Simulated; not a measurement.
# Ni2N5Cl2Sr3, r2SCAN: a self-consistent calculation at fixed positions

Program: an electronic-structure code (development build), plane waves with its own PAW datasets. The cell is a known structure type with other elements put in, then strained and with its atoms displaced. It was generated, and needn't be a real material.

## Input

Lengths are in Å, energies in eV and positions fractional. Keys for the starting density, mixing and convergence are left out.

```yaml
crystal:
  lattice:
    - [0.0986, 3.704484, 0.021631]
    - [3.761766, 0.0986, 0.073595]
    - [1.697379, 1.833115, -12.683037]
  atoms:
    - { symbol: Ni, position: [0.947524, 0.921873, 0.154088] }
    - { symbol: Ni, position: [0.04931, 0.084999, 0.849829] }
    - { symbol: "N", position: [0.989663, 0.990639, 0.995858] }
    - { symbol: "N", position: [0.41667, 0.90438, 0.184727] }
    - { symbol: "N", position: [0.905259, 0.41443, 0.176449] }
    - { symbol: "N", position: [0.593272, 0.107296, 0.825363] }
    - { symbol: "N", position: [0.109675, 0.612492, 0.822305] }
    - { symbol: Cl, position: [0.823855, 0.798719, 0.403461] }
    - { symbol: Cl, position: [0.189369, 0.203452, 0.591857] }
    - { symbol: Sr, position: [0.485111, 0.496154, 0.004954] }
    - { symbol: Sr, position: [0.343217, 0.332837, 0.302122] }
    - { symbol: Sr, position: [0.637679, 0.660593, 0.690284] }
kpoints:
  mp_grid: { grid: [5, 5, 2], shift: [0.5, 0.5, 0.5] }
magnetization:
  spin_polarized: false
scf:
  occupations: { method: methfessel_paxton, width: 0.0403 }
  lower_state_search: "off"
hamiltonian:
  pseudopotentials: { kind: paw }
  xc: r2scan
basis:
  ecutwfc: 500
```

## Result

- Free energy: -26451.7082 eV per cell, -2204.3090 eV per atom (its zero depends on the PAW datasets)
- Energy extrapolated to zero smearing: -26451.7080 eV per cell
- Valence electrons: 105
- k-points at the start of the run: 25
- Spin: not polarised

Electrons near each atom are the smooth valence density's integral over a sphere (radii in Å: Ni 1.38, N 1.02, Cl 1.28, Sr 1.40). The spheres may overlap, only waves up to 11 Å⁻¹ are summed, and the values aren't ionic charges.

| Atom | Electrons |
|---|---|
| Ni 1 | 18.62 |
| Ni 2 | 18.85 |
| N 3 | 4.74 |
| N 4 | 4.79 |
| N 5 | 4.76 |
| N 6 | 4.78 |
| N 7 | 4.74 |
| Cl 8 | 6.30 |
| Cl 9 | 6.29 |
| Sr 10 | 8.13 |
| Sr 11 | 8.28 |
| Sr 12 | 8.18 |

Long-wave Fourier components of the smooth valence density, as its integral over the cell times exp(-iG·r), in electrons:

| h k l | d, Å | Re | Im |
|---|---|---|---|
| 0 0 1 | 12.723 | 25.5 | -0.87 |
| 0 0 2 | 6.362 | -17.6 | -0.10 |
| 0 0 3 | 4.241 | -21.7 | 2.36 |
| 0 1 0 | 3.736 | 20.3 | -0.28 |
| 0 1 1 | 3.696 | 19.9 | -0.76 |
| 1 0 0 | 3.667 | 22.3 | -0.68 |
| 1 0 1 | 3.657 | 17.3 | -0.51 |
| 0 1 -1 | 3.483 | 5.13 | -0.18 |
| 1 0 -1 | 3.404 | 9.36 | 0.51 |
| 0 1 2 | 3.388 | 6.76 | 0.93 |
| 1 0 2 | 3.380 | 3.31 | 1.37 |
| 0 0 4 | 3.181 | -19.8 | 0.81 |
| 0 1 -2 | 3.078 | -16.0 | -1.44 |
| 1 0 -2 | 3.007 | -11.1 | -1.16 |

This state isn't known to be the ground state.
